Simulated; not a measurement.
# Eu2K2S4, r2SCAN with spin-orbit coupling: a self-consistent calculation at fixed positions

Program: an electronic-structure code (development build), plane waves with its own PAW datasets. The cell is a known structure type with other elements put in, at an estimated volume. It was generated, and needn't be a real material.

## Input

Lengths are in Å, energies in eV and positions fractional. Keys for the starting density, mixing and convergence are left out.

```yaml
crystal:
  lattice:
    - [8.207356, 0.0, 0.0]
    - [-2.051839, 3.553895, 0.0]
    - [-2.051839, 1.184632, 7.575883]
  atoms:
    - { symbol: Eu, position: [0.25, 0.5, 0.5], spin: 7, spin_axis: [-0.25849, 0.14924, 0.95442] }
    - { symbol: Eu, position: [0.75, 0.5, 0.5], spin: 7, spin_axis: [-0.25849, 0.14924, 0.95442] }
    - { symbol: K, position: [0.0, 0.0, 0.0] }
    - { symbol: K, position: [0.5, 0.0, 0.0] }
    - { symbol: S, position: [0.116845, 0.76631, 0.70107] }
    - { symbol: S, position: [0.616845, 0.76631, 0.70107] }
    - { symbol: S, position: [0.383155, 0.23369, 0.29893] }
    - { symbol: S, position: [0.883155, 0.23369, 0.29893] }
kpoints:
  mp_grid: { grid: [3, 5, 3], shift: [0.0, 0.0, 0.0] }
magnetization:
  noncollinear: true
  spin_orbit: true
scf:
  occupations: { method: fermi_dirac, width: 0.0163 }
hamiltonian:
  pseudopotentials: { kind: paw_fr }
  xc: r2scan
basis:
  ecutwfc: 500
```

## Result

- Free energy: -24245.0367 eV per cell, -3030.6296 eV per atom (its zero depends on the PAW datasets)
- Energy extrapolated to zero smearing: -24245.0334 eV per cell
- Valence electrons: 76
- k-points at the start of the run: 23
- Spin: spinor wavefunctions
- Total spin moment of the cell: about (-3.1, 1.8, 11.4) μB

Electrons near each atom are the smooth valence density's integral over a sphere (radii in Å: Eu 1.40, K 1.40, S 1.32). The spheres may overlap, only waves up to 11 Å⁻¹ are summed, and the values aren't ionic charges. The spin moments are the program's own, under a smooth weight round each atom that overlaps its neighbours', so an atom can show some of a neighbour's spin and they needn't add up to the total.

| Atom | Electrons | Spin moment (x, y, z), μB |
|---|---|---|
| Eu 1 | 14.68 | -1.56, 0.90, 5.76 |
| Eu 2 | 14.68 | -1.56, 0.90, 5.76 |
| K 3 | 7.84 | 0.00, 0.00, -0.01 |
| K 4 | 7.84 | 0.00, 0.00, -0.01 |
| S 5 | 5.36 | 0.04, -0.02, -0.13 |
| S 6 | 5.36 | 0.04, -0.02, -0.13 |
| S 7 | 5.36 | 0.04, -0.02, -0.13 |
| S 8 | 5.36 | 0.04, -0.02, -0.13 |

Long-wave Fourier components of the smooth valence density, as its integral over the cell times exp(-iG·r), in electrons:

| h k l | d, Å | Re | Im |
|---|---|---|---|
| 0 0 1 | 7.576 | -20.9 | 0.00 |
| 0 0 2 | 3.788 | 22.6 | 0.00 |
| 0 1 0 | 3.511 | -8.80 | 0.00 |
| 2 0 0 | 3.511 | -8.80 | 0.00 |
| 2 -1 -1 | 3.511 | -8.80 | 0.00 |
| 0 1 1 | 3.392 | 19.6 | 0.00 |
| 2 0 -1 | 3.392 | 19.6 | 0.00 |
| 2 -1 0 | 3.392 | 19.6 | 0.00 |
| 0 1 -1 | 3.013 | 39.4 | 0.00 |
| 2 0 1 | 3.013 | 39.4 | 0.00 |
| 2 -1 -2 | 3.013 | 39.4 | 0.00 |
| 0 1 2 | 2.800 | -3.97 | 0.00 |
| 2 0 -2 | 2.800 | -3.97 | 0.00 |
| 2 -1 1 | 2.800 | -3.97 | 0.00 |

This state isn't known to be the ground state.
